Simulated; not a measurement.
# Nb3Mn3Ge3, r2SCAN: a self-consistent calculation at fixed positions

Program: an electronic-structure code (development build), plane waves with its own PAW datasets. The cell matches entry 1008964 of the Crystallography Open Database, at 1.012 times its volume per atom.

## Input

Lengths are in Å, energies in eV and positions fractional. Keys for the starting density, mixing and convergence are left out.

```yaml
crystal:
  lattice:
    - [6.566399, 0.0, 0.0]
    - [-3.2832, 5.686672, 0.0]
    - [0.0, 0.0, 3.645657]
  atoms:
    - { symbol: Nb, position: [0.582, 0.0, 0.5] }
    - { symbol: Nb, position: [0.418, 0.418, 0.5] }
    - { symbol: Nb, position: [0.0, 0.582, 0.5] }
    - { symbol: Mn, position: [0.252, 0.0, 0.0] }
    - { symbol: Mn, position: [0.748, 0.748, 0.0] }
    - { symbol: Mn, position: [0.0, 0.252, 0.0] }
    - { symbol: Ge, position: [0.3333, 0.6667, 0.0] }
    - { symbol: Ge, position: [0.6667, 0.3333, 0.0] }
    - { symbol: Ge, position: [0.0, 0.0, 0.5] }
kpoints:
  mp_grid: { grid: [3, 3, 5], shift: [0.0, 0.0, 0.5] }
magnetization:
  spin_polarized: false
scf:
  occupations: { method: fermi_dirac }
  lower_state_search: "off"
hamiltonian:
  pseudopotentials: { kind: paw }
  xc: r2scan
basis:
  ecutwfc: 500
```

## Result

- Free energy: -38312.9915 eV per cell, -4256.9991 eV per atom (its zero depends on the PAW datasets)
- Energy extrapolated to zero smearing: -38312.8516 eV per cell
- Valence electrons: 126
- k-points at the start of the run: 12
- Spin: not polarised

Electrons near each atom are the smooth valence density's integral over a sphere (radii in Å: Nb 1.40, Mn 1.40, Ge 1.40). The spheres may overlap, only waves up to 11 Å⁻¹ are summed, and the values aren't ionic charges.

| Atom | Electrons |
|---|---|
| Nb 1 | 11.27 |
| Nb 2 | 11.27 |
| Nb 3 | 11.27 |
| Mn 4 | 14.77 |
| Mn 5 | 14.77 |
| Mn 6 | 14.77 |
| Ge 7 | 13.57 |
| Ge 8 | 13.57 |
| Ge 9 | 13.55 |

Long-wave Fourier components of the smooth valence density, as the integral over the cell of the density times exp(-iG·r), in electrons:

| h k l | d, Å | Re | Im |
|---|---|---|---|
| 1 0 0 | 5.687 | 5.23 | 0.00 |
| 0 1 0 | 5.687 | 5.23 | 0.00 |
| 1 -1 0 | 5.687 | 5.22 | 0.00 |
| 0 0 1 | 3.646 | 21.1 | 0.00 |
| 1 1 0 | 3.283 | 10.2 | -8.68 |
| 2 -1 0 | 3.283 | 10.2 | 8.68 |
| 1 -2 0 | 3.283 | 10.2 | -8.68 |
| 0 1 1 | 3.069 | -4.21 | 0.00 |
| 0 1 -1 | 3.069 | -4.21 | 0.00 |
| 1 0 1 | 3.069 | -4.21 | 0.00 |
| 1 0 -1 | 3.069 | -4.21 | 0.00 |
| 1 -1 1 | 3.069 | -4.22 | 0.00 |
| 1 -1 -1 | 3.069 | -4.22 | 0.00 |
| 2 0 0 | 2.843 | 2.71 | 0.00 |

This state isn't known to be the ground state. Spin polarisation was switched off, and a magnetic state may lie much lower.
